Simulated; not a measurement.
# Mn2Cr4O8, a composed functional: a self-consistent calculation at fixed positions

Program: an electronic-structure code (development build), plane waves with its own PAW datasets. The cell is disordered. It was generated, and needn't be a real material.

## Input

Lengths are in Å, energies in eV and positions fractional. Keys for the starting density, mixing and convergence are left out.

```yaml
crystal:
  lattice:
    - [4.251388, -0.770679, -0.549102]
    - [0.544071, 5.957965, 0.694155]
    - [0.17078, -1.228416, 5.684071]
  atoms:
    - { symbol: Mn, position: [0.540047, 0.256536, 0.015635] }
    - { symbol: Mn, position: [0.045631, 0.409982, 0.815772] }
    - { symbol: Cr, position: [0.683596, 0.89935, 0.751347] }
    - { symbol: Cr, position: [0.022356, 0.050068, 0.157758] }
    - { symbol: Cr, position: [0.204365, 0.694009, 0.476658] }
    - { symbol: Cr, position: [0.504516, 0.192851, 0.463437] }
    - { symbol: O, position: [0.104698, 0.695835, 0.087506] }
    - { symbol: O, position: [0.506932, 0.541303, 0.722063] }
    - { symbol: O, position: [0.726603, 0.629506, 0.977932] }
    - { symbol: O, position: [0.990069, 0.327276, 0.437715] }
    - { symbol: O, position: [0.785062, 0.739983, 0.264837] }
    - { symbol: O, position: [0.125962, 0.070784, 0.668157] }
    - { symbol: O, position: [0.523456, 0.870016, 0.102419] }
    - { symbol: O, position: [0.440131, 0.586821, 0.166804] }
kpoints:
  mp_grid: { grid: [4, 3, 3], shift: [0.0, 0.5, 0.5] }
magnetization:
  spin_polarized: false
scf:
  occupations: { method: fermi_dirac, width: 0.0552 }
  lower_state_search: "off"
hamiltonian:
  pseudopotentials: { kind: paw }
  xc: { exchange: { slater: 0.12, rpw86: 0.88 }, correlation: pbe }
basis:
  ecutwfc: 420
```

## Result

- Free energy: -25902.1685 eV per cell, -1850.1549 eV per atom (its zero depends on the PAW datasets)
- Energy extrapolated to zero smearing: -25902.0450 eV per cell
- Valence electrons: 134
- k-points at the start of the run: 19
- Spin: not polarised

Electrons near each atom are the smooth valence density's integral over a sphere (radii in Å: Mn 1.40, Cr 1.40, O 0.95). The spheres may overlap, only waves up to 11 Å⁻¹ are summed, and the values aren't ionic charges.

| Atom | Electrons |
|---|---|
| Mn 1 | 14.35 |
| Mn 2 | 14.35 |
| Cr 3 | 13.20 |
| Cr 4 | 13.17 |
| Cr 5 | 13.08 |
| Cr 6 | 13.02 |
| O 7 | 5.56 |
| O 8 | 5.55 |
| O 9 | 5.60 |
| O 10 | 5.51 |
| O 11 | 5.57 |
| O 12 | 5.48 |
| O 13 | 5.52 |
| O 14 | 5.57 |

Long-wave Fourier components of the smooth valence density, as the integral over the cell of the density times exp(-iG·r), in electrons:

| h k l | d, Å | Re | Im |
|---|---|---|---|
| 0 1 0 | 5.962 | 0.24 | -1.58 |
| 0 0 1 | 5.779 | 9.24 | 0.85 |
| 0 1 -1 | 4.374 | -6.99 | 6.73 |
| 1 0 0 | 4.323 | -3.34 | 0.44 |
| 0 1 1 | 3.956 | 2.64 | -7.25 |
| 1 -1 0 | 3.693 | -0.62 | 5.10 |
| 1 0 -1 | 3.579 | 1.94 | 12.8 |
| 1 0 1 | 3.355 | -7.00 | 12.8 |
| 1 1 0 | 3.334 | -3.41 | 11.2 |
| 1 -1 1 | 3.119 | -1.64 | -4.35 |
| 1 -1 -1 | 3.106 | 24.9 | 2.74 |
| 1 1 -1 | 3.033 | -5.10 | 13.4 |
| 0 2 0 | 2.981 | -11.6 | -7.55 |
| 0 0 2 | 2.890 | 4.87 | -7.55 |

This state isn't known to be the ground state. Spin polarisation was switched off, and a magnetic state may lie much lower.
